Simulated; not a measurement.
# In3Er, PBE: a self-consistent calculation at fixed positions

Program: an electronic-structure code (development build), plane waves with its own PAW datasets. The cell matches entry 1525489 of the Crystallography Open Database, at 1.000 times its volume per atom.

## Input

Lengths are in Å, energies in eV and positions fractional. Keys for the starting density, mixing and convergence are left out.

```yaml
crystal:
  lattice:
    - [4.552334, 0.0, 0.0]
    - [0.0, 4.552334, 0.0]
    - [0.0, 0.0, 4.552334]
  atoms:
    - { symbol: In, position: [0.0, 0.5, 0.5] }
    - { symbol: In, position: [0.5, 0.0, 0.5] }
    - { symbol: In, position: [0.5, 0.5, 0.0] }
    - { symbol: Er, position: [0.0, 0.0, 0.0] }
kpoints:
  mp_grid: { grid: [4, 4, 4], shift: [0.0, 0.0, 0.0] }
magnetization:
  spin_polarized: false
scf:
  occupations: { method: fermi_dirac }
  lower_state_search: "off"
hamiltonian:
  pseudopotentials: { kind: paw }
  xc: pbe
basis:
  ecutwfc: 420
```

## Result

- Free energy: -28881.2453 eV per cell, -7220.3113 eV per atom (its zero depends on the PAW datasets)
- Energy extrapolated to zero smearing: -28880.9662 eV per cell
- Valence electrons: 61
- k-points at the start of the run: 10
- Spin: not polarised

Electrons near each atom are the smooth valence density's integral over a sphere (radii in Å: In 1.40, Er 1.40). The spheres may overlap, only waves up to 11 Å⁻¹ are summed, and the values aren't ionic charges.

| Atom | Electrons |
|---|---|
| In 1 | 11.52 |
| In 2 | 11.52 |
| In 3 | 11.52 |
| Er 4 | 20.06 |

Long-wave Fourier components of the smooth valence density, as its integral over the cell times exp(-iG·r), in electrons:

| h k l | d, Å | Re | Im |
|---|---|---|---|
| 0 0 1 | 4.552 | 7.93 | 0.00 |
| 0 1 0 | 4.552 | 7.93 | 0.00 |
| 1 0 0 | 4.552 | 7.93 | 0.00 |
| 0 1 1 | 3.219 | 7.11 | 0.00 |
| 0 1 -1 | 3.219 | 7.11 | 0.00 |
| 1 0 1 | 3.219 | 7.11 | 0.00 |
| 1 0 -1 | 3.219 | 7.11 | 0.00 |
| 1 1 0 | 3.219 | 7.11 | 0.00 |
| 1 -1 0 | 3.219 | 7.11 | 0.00 |
| 1 1 1 | 2.628 | 33.1 | 0.00 |
| 1 1 -1 | 2.628 | 33.1 | 0.00 |
| 1 -1 1 | 2.628 | 33.1 | 0.00 |
| 1 -1 -1 | 2.628 | 33.1 | 0.00 |
| 0 0 2 | 2.276 | 28.6 | 0.00 |

This state isn't known to be the ground state.
